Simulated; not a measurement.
# MnTaAs6, PBE: a self-consistent calculation at fixed positions

Program: an electronic-structure code (development build), plane waves with its own PAW datasets. The cell is a known structure type with other elements put in, then strained and with its atoms displaced. It was generated, and needn't be a real material.

## Input

Lengths are in Å, energies in eV and positions fractional. Keys for the starting density, mixing and convergence are left out.

```yaml
crystal:
  lattice:
    - [6.36257, -0.154079, 0.058139]
    - [-3.314721, 5.545355, 0.023317]
    - [0.140777, -3.591624, 5.682054]
  atoms:
    - { symbol: Mn, position: [0.468919, 0.95004, 0.46723] }
    - { symbol: Ta, position: [0.029384, 0.035426, 0.02525] }
    - { symbol: As, position: [0.372661, 0.538304, 0.277905] }
    - { symbol: As, position: [0.751292, 0.091396, 0.269647] }
    - { symbol: As, position: [0.082858, 0.85373, 0.209594] }
    - { symbol: As, position: [0.660276, 0.479897, 0.749848] }
    - { symbol: As, position: [0.260543, 0.895646, 0.770082] }
    - { symbol: As, position: [0.824497, 0.133634, 0.755683] }
kpoints:
  mp_grid: { grid: [4, 4, 3], shift: [0.0, 0.0, 0.5] }
magnetization:
  spin_polarized: false
scf:
  occupations: { method: fermi_dirac }
  lower_state_search: "off"
hamiltonian:
  pseudopotentials: { kind: paw }
  xc: pbe
basis:
  ecutwfc: 420
```

## Result

- Free energy: -42963.0369 eV per cell, -5370.3796 eV per atom (its zero depends on the PAW datasets)
- Energy extrapolated to zero smearing: -42962.9275 eV per cell
- Valence electrons: 118
- k-points at the start of the run: 26
- Spin: not polarised

Electrons near each atom are the smooth valence density's integral over a sphere (radii in Å: Mn 1.40, Ta 1.40, As 1.40). The spheres may overlap, only waves up to 11 Å⁻¹ are summed, and the values aren't ionic charges.

| Atom | Electrons |
|---|---|
| Mn 1 | 15.27 |
| Ta 2 | 11.79 |
| As 3 | 14.31 |
| As 4 | 14.07 |
| As 5 | 14.15 |
| As 6 | 13.77 |
| As 7 | 14.00 |
| As 8 | 13.83 |

Long-wave Fourier components of the smooth valence density, as its integral over the cell times exp(-iG·r), in electrons:

| h k l | d, Å | Re | Im |
|---|---|---|---|
| 0 0 1 | 5.715 | -1.19 | -3.87 |
| 1 -1 0 | 5.325 | -9.34 | 1.84 |
| 0 1 -1 | 5.176 | -7.87 | 1.47 |
| 1 0 0 | 5.172 | -2.51 | 2.22 |
| 1 -1 1 | 4.711 | 39.2 | -15.6 |
| 0 1 0 | 4.649 | 33.1 | 4.72 |
| 1 0 -1 | 4.506 | 37.8 | 0.76 |
| 1 -1 -1 | 3.396 | 1.53 | -0.83 |
| 1 0 1 | 3.396 | 11.0 | -3.91 |
| 0 1 -2 | 3.341 | 5.50 | 0.40 |
| 1 -2 1 | 3.229 | -8.32 | -6.30 |
| 2 -1 0 | 3.178 | -4.22 | -8.39 |
| 1 1 -1 | 3.095 | -13.2 | 0.75 |
| 1 -1 2 | 2.935 | -7.27 | -7.53 |

This state isn't known to be the ground state.
